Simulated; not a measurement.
# LiBr, BLYP: a self-consistent calculation at fixed positions

Program: an electronic-structure code (development build), plane waves with its own PAW datasets. The cell is strained, with displaced atoms. It was generated, and needn't be a real material.

## Input

Lengths are in Å, energies in eV and positions fractional. Keys for the starting density, mixing and convergence are left out.

```yaml
crystal:
  lattice:
    - [0.011856, 2.683522, 2.720093]
    - [2.65829, 0.05217, 2.679779]
    - [2.74056, 2.725478, -0.0301]
  atoms:
    - { symbol: Li, position: [0.964958, 0.034002, 0.003919] }
    - { symbol: Br, position: [0.498444, 0.493962, 0.511101] }
kpoints:
  mp_grid: { grid: [6, 6, 6], shift: [0.0, 0.0, 0.0] }
magnetization:
  spin_polarized: false
scf:
  occupations: { method: cold, width: 0.04 }
  lower_state_search: "off"
hamiltonian:
  pseudopotentials: { kind: paw }
  xc: blyp
basis:
  ecutwfc: 420
```

## Result

- Free energy: -3002.9252 eV per cell, -1501.4626 eV per atom (its zero depends on the PAW datasets)
- Energy extrapolated to zero smearing: -3002.9252 eV per cell
- Valence electrons: 10
- k-points at the start of the run: 112
- Spin: not polarised

Electrons near each atom are the smooth valence density's integral over a sphere (radii in Å: Li 1.40, Br 1.40). The spheres may overlap, only waves up to 11 Å⁻¹ are summed, and the values aren't ionic charges.

| Atom | Electrons |
|---|---|
| Li 1 | 2.63 |
| Br 2 | 6.18 |

Long-wave Fourier components of the smooth valence density, as its integral over the cell times exp(-iG·r), in electrons:

| h k l | d, Å | Re | Im |
|---|---|---|---|
| 0 0 1 | 3.172 | -1.35 | 0.18 |
| 1 1 1 | 3.126 | -1.28 | 0.04 |
| 1 0 0 | 3.106 | -1.30 | 0.39 |
| 0 1 0 | 3.045 | -1.20 | -0.52 |
| 1 1 0 | 2.714 | 4.08 | 0.12 |
| 0 1 1 | 2.692 | 3.98 | -0.49 |
| 1 0 1 | 2.677 | 3.95 | 0.20 |
| 1 0 -1 | 1.937 | 2.04 | 0.41 |
| 1 1 2 | 1.932 | 2.07 | -0.12 |
| 2 1 1 | 1.910 | 1.99 | 0.29 |
| 0 1 -1 | 1.902 | 1.97 | -0.22 |
| 1 2 1 | 1.887 | 1.92 | -0.33 |
| 1 -1 0 | 1.866 | 1.77 | 0.59 |
| 0 1 2 | 1.651 | 1.22 | -0.33 |

This state isn't known to be the ground state.
